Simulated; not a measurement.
# B6Si, r2SCAN: a self-consistent calculation at fixed positions

Program: an electronic-structure code (development build), plane waves with its own PAW datasets. The cell is strained, with displaced atoms. It was generated, and needn't be a real material.

## Input

Lengths are in Å, energies in eV and positions fractional. Keys for the starting density, mixing and convergence are left out.

```yaml
crystal:
  lattice:
    - [4.175277, 0.069876, -0.025755]
    - [0.069876, 4.24466, -0.063275]
    - [-0.025755, -0.063275, 4.177885]
  atoms:
    - { symbol: B, position: [0.214038, 0.459966, 0.484231] }
    - { symbol: B, position: [0.486708, 0.231993, 0.496261] }
    - { symbol: B, position: [0.784122, 0.497242, 0.500472] }
    - { symbol: B, position: [0.525043, 0.786909, 0.513875] }
    - { symbol: B, position: [0.50166, 0.513061, 0.215798] }
    - { symbol: B, position: [0.501413, 0.495746, 0.772861] }
    - { symbol: Si, position: [0.955878, 0.032197, 0.998386] }
kpoints:
  mp_grid: { grid: [4, 4, 4], shift: [0.0, 0.5, 0.0] }
magnetization:
  spin_polarized: false
scf:
  occupations: { method: fermi_dirac }
hamiltonian:
  pseudopotentials: { kind: paw }
  xc: r2scan
basis:
  ecutwfc: 500
```

## Result

- Free energy: -1572.9987 eV per cell, -224.7141 eV per atom (its zero depends on the PAW datasets)
- Energy extrapolated to zero smearing: -1572.9977 eV per cell
- Valence electrons: 22
- k-points at the start of the run: 32
- Spin: not polarised

Electrons near each atom are the smooth valence density's integral over a sphere (radii in Å: B 1.15, Si 1.40). The spheres may overlap, only waves up to 11 Å⁻¹ are summed, and the values aren't ionic charges.

| Atom | Electrons |
|---|---|
| B 1 | 3.70 |
| B 2 | 3.90 |
| B 3 | 3.76 |
| B 4 | 3.48 |
| B 5 | 3.61 |
| B 6 | 3.74 |
| Si 7 | 2.41 |

Long-wave Fourier components of the smooth valence density, as its integral over the cell times exp(-iG·r), in electrons:

| h k l | d, Å | Re | Im |
|---|---|---|---|
| 0 1 0 | 4.242 | -5.74 | -0.87 |
| 0 0 1 | 4.176 | -5.67 | -0.02 |
| 1 0 0 | 4.173 | -5.56 | 0.67 |
| 1 1 0 | 3.025 | 2.06 | -0.08 |
| 0 1 -1 | 3.021 | 2.78 | 0.19 |
| 1 0 -1 | 2.969 | 2.65 | 0.26 |
| 1 0 1 | 2.935 | 2.28 | -0.04 |
| 0 1 1 | 2.933 | 2.54 | 0.46 |
| 1 -1 0 | 2.927 | 3.04 | 0.38 |
| 1 1 -1 | 2.485 | 1.97 | -0.04 |
| 1 1 1 | 2.416 | 1.94 | 0.06 |
| 1 -1 1 | 2.411 | 0.93 | 0.20 |
| 1 -1 -1 | 2.383 | 0.67 | 0.15 |
| 0 2 0 | 2.121 | 1.43 | 0.42 |

This state isn't known to be the ground state.
